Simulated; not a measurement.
# KBr6YCs2, PBE: a self-consistent calculation at fixed positions

Program: an electronic-structure code (development build), plane waves with its own PAW datasets. The cell is a known structure type with other elements put in, at an estimated volume. It was generated, and needn't be a real material.

## Input

Lengths are in Å, energies in eV and positions fractional. Keys for the starting density, mixing and convergence are left out.

```yaml
crystal:
  lattice:
    - [0.0, 5.726647, 5.726647]
    - [5.726647, 0.0, 5.726647]
    - [5.726647, 5.726647, 0.0]
  atoms:
    - { symbol: K, position: [0.5, 0.5, 0.5] }
    - { symbol: Br, position: [0.7554, 0.2446, 0.2446] }
    - { symbol: Br, position: [0.2446, 0.7554, 0.2446] }
    - { symbol: Br, position: [0.2446, 0.7554, 0.7554] }
    - { symbol: Br, position: [0.7554, 0.2446, 0.7554] }
    - { symbol: Br, position: [0.2446, 0.2446, 0.7554] }
    - { symbol: Br, position: [0.7554, 0.7554, 0.2446] }
    - { symbol: "Y", position: [0.0, 0.0, 0.0] }
    - { symbol: Cs, position: [0.25, 0.25, 0.25] }
    - { symbol: Cs, position: [0.75, 0.75, 0.75] }
kpoints:
  mp_grid: { grid: [3, 3, 3], shift: [0.0, 0.0, 0.0] }
magnetization:
  spin_polarized: false
scf:
  occupations: { method: fermi_dirac, width: 0.1 }
  lower_state_search: "off"
hamiltonian:
  pseudopotentials: { kind: paw }
  xc: pbe
basis:
  ecutwfc: 420
```

## Result

- Free energy: -33445.5118 eV per cell, -3344.5512 eV per atom (its zero depends on the PAW datasets)
- Energy extrapolated to zero smearing: -33445.5118 eV per cell
- Valence electrons: 80
- k-points at the start of the run: 4
- Spin: not polarised

Electrons near each atom are the smooth valence density's integral over a sphere (radii in Å: K 1.40, Br 1.40, Y 1.40, Cs 1.40). The spheres may overlap, only waves up to 11 Å⁻¹ are summed, and the values aren't ionic charges.

| Atom | Electrons |
|---|---|
| K 1 | 7.96 |
| Br 2 | 6.13 |
| Br 3 | 6.13 |
| Br 4 | 6.13 |
| Br 5 | 6.13 |
| Br 6 | 6.13 |
| Br 7 | 6.13 |
| Y 8 | 8.77 |
| Cs 9 | 6.67 |
| Cs 10 | 6.67 |

Long-wave Fourier components of the smooth valence density, as its integral over the cell times exp(-iG·r), in electrons:

| h k l | d, Å | Re | Im |
|---|---|---|---|
| 0 0 1 | 6.613 | 2.47 | 0.00 |
| 0 1 0 | 6.613 | 2.47 | 0.00 |
| 1 0 0 | 6.613 | 2.47 | 0.00 |
| 1 1 1 | 6.613 | 2.47 | 0.00 |
| 0 1 1 | 5.727 | 14.3 | 0.00 |
| 1 0 1 | 5.727 | 14.3 | 0.00 |
| 1 1 0 | 5.727 | 14.3 | 0.00 |
| 1 2 1 | 4.049 | 13.7 | 0.00 |
| 2 1 1 | 4.049 | 13.7 | 0.00 |
| 0 1 -1 | 4.049 | 13.7 | 0.00 |
| 1 0 -1 | 4.049 | 13.7 | 0.00 |
| 1 1 2 | 4.049 | 13.7 | 0.00 |
| 1 -1 0 | 4.049 | 13.7 | 0.00 |
| 0 1 2 | 3.453 | 0.05 | 0.00 |

This state isn't known to be the ground state.
